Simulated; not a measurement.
# Pa, r2SCAN +U: a self-consistent calculation at fixed positions

Program: an electronic-structure code (development build), plane waves with its own PAW datasets. The cell matches entry 1537782 of the Crystallography Open Database, at 0.991 times its volume per atom.

## Input

Lengths are in Å, energies in eV and positions fractional. Keys for the starting density, mixing and convergence are left out.

```yaml
crystal:
  lattice:
    - [-1.96394, 1.96394, 1.61701]
    - [1.96394, -1.96394, 1.61701]
    - [1.96394, 1.96394, -1.61701]
  atoms:
    - { symbol: Pa, position: [0.0, 0.0, 0.0] }
kpoints:
  mp_grid: { grid: [7, 7, 6], shift: [0.0, 0.0, 0.5] }
magnetization:
  spin_polarized: false
scf:
  occupations: { method: fermi_dirac }
  lower_state_search: "off"
hamiltonian:
  pseudopotentials: { kind: paw }
  xc: r2scan
  hubbard:
    projectors: all-electron-ortho-atomic
    sites: [{ species: Pa, l: f, u_eff: 7.44 }]
basis:
  ecutwfc: 500
```

## Result

- Free energy: -13653.8353 eV per cell, -13653.8353 eV per atom (its zero depends on the PAW datasets)
- Energy extrapolated to zero smearing: -13653.8138 eV per cell
- Valence electrons: 13
- k-points at the start of the run: 84
- Spin: not polarised

Electrons near each atom are the smooth valence density's integral over a sphere (radii in Å: Pa 1.40). The spheres may overlap, only waves up to 11 Å⁻¹ are summed, and the values aren't ionic charges.

| Atom | Electrons |
|---|---|
| Pa 1 | 9.84 |

Eigenvalues of the Hubbard occupation matrices (for one spin):

- Pa 1 5f: 0.02 0.03 0.03 0.04 0.04 0.09 0.10

Long-wave Fourier components of the smooth valence density, as its integral over the cell times exp(-iG·r), in electrons:

| h k l | d, Å | Re | Im |
|---|---|---|---|
| 0 0 1 | 2.777 | 3.76 | 0.00 |
| 1 -1 0 | 2.777 | 3.78 | 0.00 |
| 0 1 0 | 2.497 | 2.87 | 0.00 |
| 0 1 -1 | 2.497 | 2.86 | 0.00 |
| 1 0 0 | 2.497 | 2.87 | 0.00 |
| 1 0 -1 | 2.497 | 2.86 | 0.00 |
| 1 -1 1 | 1.964 | 1.24 | 0.00 |
| 1 -1 -1 | 1.964 | 1.24 | 0.00 |
| 1 1 -1 | 1.617 | 0.39 | 0.00 |
| 0 1 1 | 1.544 | 0.20 | 0.00 |
| 0 1 -2 | 1.544 | 0.21 | 0.00 |
| 1 0 1 | 1.544 | 0.20 | 0.00 |
| 1 0 -2 | 1.544 | 0.21 | 0.00 |
| 1 -2 0 | 1.544 | 0.20 | 0.00 |

This state isn't known to be the ground state.
